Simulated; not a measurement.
# Ca2CrF3, PBE with spin-orbit coupling: a self-consistent calculation at fixed positions

Program: an electronic-structure code (development build), plane waves with its own PAW datasets. The cell is a known structure type with other elements put in, at an estimated volume. It was generated, and needn't be a real material.

## Input

Lengths are in Å, energies in eV and positions fractional. Keys for the starting density, mixing and convergence are left out.

```yaml
crystal:
  lattice:
    - [0.0, 0.0, 3.3191077]
    - [0.0, -3.84869771, 0.0]
    - [6.23236532, 1.92434935, -1.65955385]
  atoms:
    - { symbol: Ca, position: [0.65, 0.15, 0.3] }
    - { symbol: Ca, position: [0.35, 0.85, 0.7] }
    - { symbol: Cr, position: [0.0, 0.5, 0.0], spin: 3, spin_axis: [0.92599, 0.28591, -0.24657] }
    - { symbol: F, position: [0.84, 0.34, 0.68] }
    - { symbol: F, position: [0.16, 0.66, 0.32] }
    - { symbol: F, position: [0.0, 0.0, 0.0] }
kpoints:
  mp_grid: { grid: [6, 5, 3], shift: [0.0, 0.5, 0.0] }
magnetization:
  noncollinear: true
  spin_orbit: true
scf:
  occupations: { method: fermi_dirac }
hamiltonian:
  pseudopotentials: { kind: paw_fr }
  xc: pbe
basis:
  ecutwfc: 420
```

## Result

- Free energy: -9438.8105 eV per cell, -1573.1351 eV per atom (its zero depends on the PAW datasets)
- Energy extrapolated to zero smearing: -9438.7521 eV per cell
- Valence electrons: 55
- k-points at the start of the run: 46
- Spin: spinor wavefunctions
- Total spin moment of the cell: about (2.5, 0.3, -0.1) μB

Electrons near each atom are the smooth valence density's integral over a sphere (radii in Å: Ca 1.40, Cr 1.40, F 0.96). The spheres may overlap, only waves up to 11 Å⁻¹ are summed, and the values aren't ionic charges. The spin moments are the program's own, under a smooth weight round each atom that overlaps its neighbours', so an atom can show some of a neighbour's spin and they needn't add up to the total.

| Atom | Electrons | Spin moment (x, y, z), μB |
|---|---|---|
| Ca 1 | 8.63 | -0.13, -0.02, 0.00 |
| Ca 2 | 8.63 | -0.13, -0.02, 0.00 |
| Cr 3 | 13.93 | 2.71, 0.34, -0.05 |
| F 4 | 6.74 | 0.11, 0.01, 0.00 |
| F 5 | 6.74 | 0.11, 0.01, 0.00 |
| F 6 | 6.82 | 0.38, 0.05, -0.01 |

Long-wave Fourier components of the smooth valence density, as its integral over the cell times exp(-iG·r), in electrons:

| h k l | d, Å | Re | Im |
|---|---|---|---|
| 0 0 1 | 6.232 | 8.41 | 0.00 |
| 0 1 -1 | 3.677 | -3.48 | 0.00 |
| 0 1 0 | 3.677 | -3.48 | 0.00 |
| 1 0 0 | 3.207 | 14.1 | 0.00 |
| 1 0 -1 | 3.207 | 14.1 | 0.00 |
| 0 0 2 | 3.116 | -1.09 | 0.00 |
| 0 1 -2 | 2.824 | -3.78 | 0.00 |
| 0 1 1 | 2.824 | -3.78 | 0.00 |
| 1 0 1 | 2.593 | 12.8 | 0.00 |
| 1 0 -2 | 2.593 | 12.8 | 0.00 |
| 1 1 -1 | 2.514 | -22.6 | 0.00 |
| 1 -1 0 | 2.514 | -22.6 | 0.00 |
| 1 1 -2 | 2.331 | 3.56 | 0.00 |
| 1 -1 1 | 2.331 | 3.56 | 0.00 |

This state isn't known to be the ground state.
